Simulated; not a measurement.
# KRh2P2, PBE with spin-orbit coupling: a self-consistent calculation at fixed positions

Program: an electronic-structure code (development build), plane waves with its own PAW datasets. The cell is strained, with displaced atoms. It was generated, and needn't be a real material.

## Input

Lengths are in Å, energies in eV and positions fractional. Keys for the starting density, mixing and convergence are left out.

```yaml
crystal:
  lattice:
    - [0.036965, 3.713075, 0.016412]
    - [3.732692, 0.036965, -0.027193]
    - [1.930288, 1.847584, -6.423699]
  atoms:
    - { symbol: K, position: [0.038156, 0.008693, 0.990111] }
    - { symbol: Rh, position: [0.746148, 0.256915, 0.507825], spin: 1, spin_axis: [0.27745, 0.26556, -0.92331] }
    - { symbol: Rh, position: [0.276243, 0.761142, 0.494997], spin: 1, spin_axis: [0.27745, 0.26556, -0.92331] }
    - { symbol: P, position: [0.37444, 0.36926, 0.301737] }
    - { symbol: P, position: [0.641821, 0.648757, 0.705099] }
kpoints:
  mp_grid: { grid: [5, 5, 3], shift: [0.0, 0.5, 0.0] }
magnetization:
  noncollinear: true
  spin_orbit: true
scf:
  occupations: { method: fermi_dirac, width: 0.0362 }
hamiltonian:
  pseudopotentials: { kind: paw_fr }
  xc: pbe
basis:
  ecutwfc: 420
```

## Result

- Free energy: -15861.4992 eV per cell, -3172.2998 eV per atom (its zero depends on the PAW datasets)
- Energy extrapolated to zero smearing: -15861.4982 eV per cell
- Valence electrons: 53
- k-points at the start of the run: 75
- Spin: spinor wavefunctions, with every site's spin moment under 0.01 μB

Electrons near each atom are the smooth valence density's integral over a sphere (radii in Å: K 1.40, Rh 1.40, P 1.39). The spheres may overlap, only waves up to 11 Å⁻¹ are summed, and the values aren't ionic charges.

| Atom | Electrons |
|---|---|
| K 1 | 7.90 |
| Rh 2 | 16.99 |
| Rh 3 | 16.99 |
| P 4 | 5.32 |
| P 5 | 5.28 |

Long-wave Fourier components of the smooth valence density, as its integral over the cell times exp(-iG·r), in electrons:

| h k l | d, Å | Re | Im |
|---|---|---|---|
| 0 0 1 | 6.418 | -25.2 | 0.80 |
| 0 1 1 | 3.598 | 3.80 | 0.21 |
| 1 0 0 | 3.575 | 0.02 | -1.05 |
| 0 1 0 | 3.570 | 2.97 | -0.15 |
| 1 0 1 | 3.558 | 4.52 | -0.95 |
| 0 0 2 | 3.209 | 24.3 | 0.41 |
| 0 1 2 | 2.833 | 6.31 | 0.14 |
| 1 0 -1 | 2.816 | 10.0 | -1.65 |
| 0 1 -1 | 2.792 | 6.30 | -0.58 |
| 1 0 2 | 2.792 | 7.21 | -0.79 |
| 1 1 1 | 2.659 | -12.0 | 1.22 |
| 1 -1 0 | 2.606 | -11.9 | -0.53 |
| 1 1 2 | 2.460 | 20.6 | -3.10 |
| 1 1 0 | 2.453 | 21.0 | -3.36 |

This state isn't known to be the ground state.
